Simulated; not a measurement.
# TiCl3K, HSE06: a self-consistent calculation at fixed positions

Program: an electronic-structure code (development build), plane waves with its own PAW datasets. The cell is a known structure type with other elements put in, at an estimated volume. It was generated, and needn't be a real material.

## Input

Lengths are in Å, energies in eV and positions fractional. Keys for the starting density, mixing and convergence are left out.

```yaml
crystal:
  lattice:
    - [4.85075185, 0.0, 0.0]
    - [0.0, 4.85075185, 0.0]
    - [0.0, 0.0, 4.93208269]
  atoms:
    - { symbol: Ti, position: [0.5, 0.5, 0.5], spin: 1.0 }
    - { symbol: Cl, position: [0.5, 0.5, 0.044] }
    - { symbol: K, position: [0.0, 0.0, 0.018] }
    - { symbol: Cl, position: [0.5, 0.0, 0.54] }
    - { symbol: Cl, position: [0.0, 0.5, 0.54] }
kpoints:
  mp_grid: { grid: [4, 4, 4], shift: [0, 0, 0] }
magnetization:
  spin_polarized: true
scf:
  occupations: { method: fermi_dirac }
hamiltonian:
  pseudopotentials: { kind: paw }
  xc: hse06
basis:
  ecutwfc: 420
```

## Result

- Free energy: -7286.9351 eV per cell, -1457.3870 eV per atom (its zero depends on the PAW datasets)
- Energy extrapolated to zero smearing: -7286.9350 eV per cell
- Valence electrons: 42
- k-points at the start of the run: 18
- Spin: collinear
- Total spin moment of the cell: about 2.0 μB

Electrons near each atom are the smooth valence density's integral over a sphere (radii in Å: Ti 1.40, Cl 1.28, K 1.40). The spheres may overlap, only waves up to 11 Å⁻¹ are summed, and the values aren't ionic charges. The spin moments are the program's own, from other spheres that don't overlap.

| Atom | Electrons | Spin moment, μB |
|---|---|---|
| Ti 1 | 11.07 | 1.39 |
| Cl 2 | 6.37 | 0.02 |
| K 3 | 7.79 | 0.00 |
| Cl 4 | 6.35 | 0.02 |
| Cl 5 | 6.35 | 0.02 |

Long-wave Fourier components of the smooth valence density, as its integral over the cell times exp(-iG·r), in electrons:

| h k l | d, Å | Re | Im |
|---|---|---|---|
| 0 0 1 | 4.932 | -8.15 | 0.44 |
| 0 1 0 | 4.851 | -8.16 | 0.00 |
| 1 0 0 | 4.851 | -8.16 | 0.00 |
| 0 1 1 | 3.458 | 9.56 | 0.58 |
| 0 1 -1 | 3.458 | 9.65 | -0.57 |
| 1 0 1 | 3.458 | 9.56 | 0.58 |
| 1 0 -1 | 3.458 | 9.65 | -0.57 |
| 1 1 0 | 3.430 | 9.49 | 0.00 |
| 1 -1 0 | 3.430 | 9.38 | 0.00 |
| 1 1 1 | 2.816 | 7.05 | -3.06 |
| 1 1 -1 | 2.816 | 6.99 | 3.05 |
| 1 -1 1 | 2.816 | 7.06 | -3.06 |
| 1 -1 -1 | 2.816 | 7.06 | 3.06 |
| 0 0 2 | 2.466 | 16.8 | -4.65 |

This state isn't known to be the ground state.
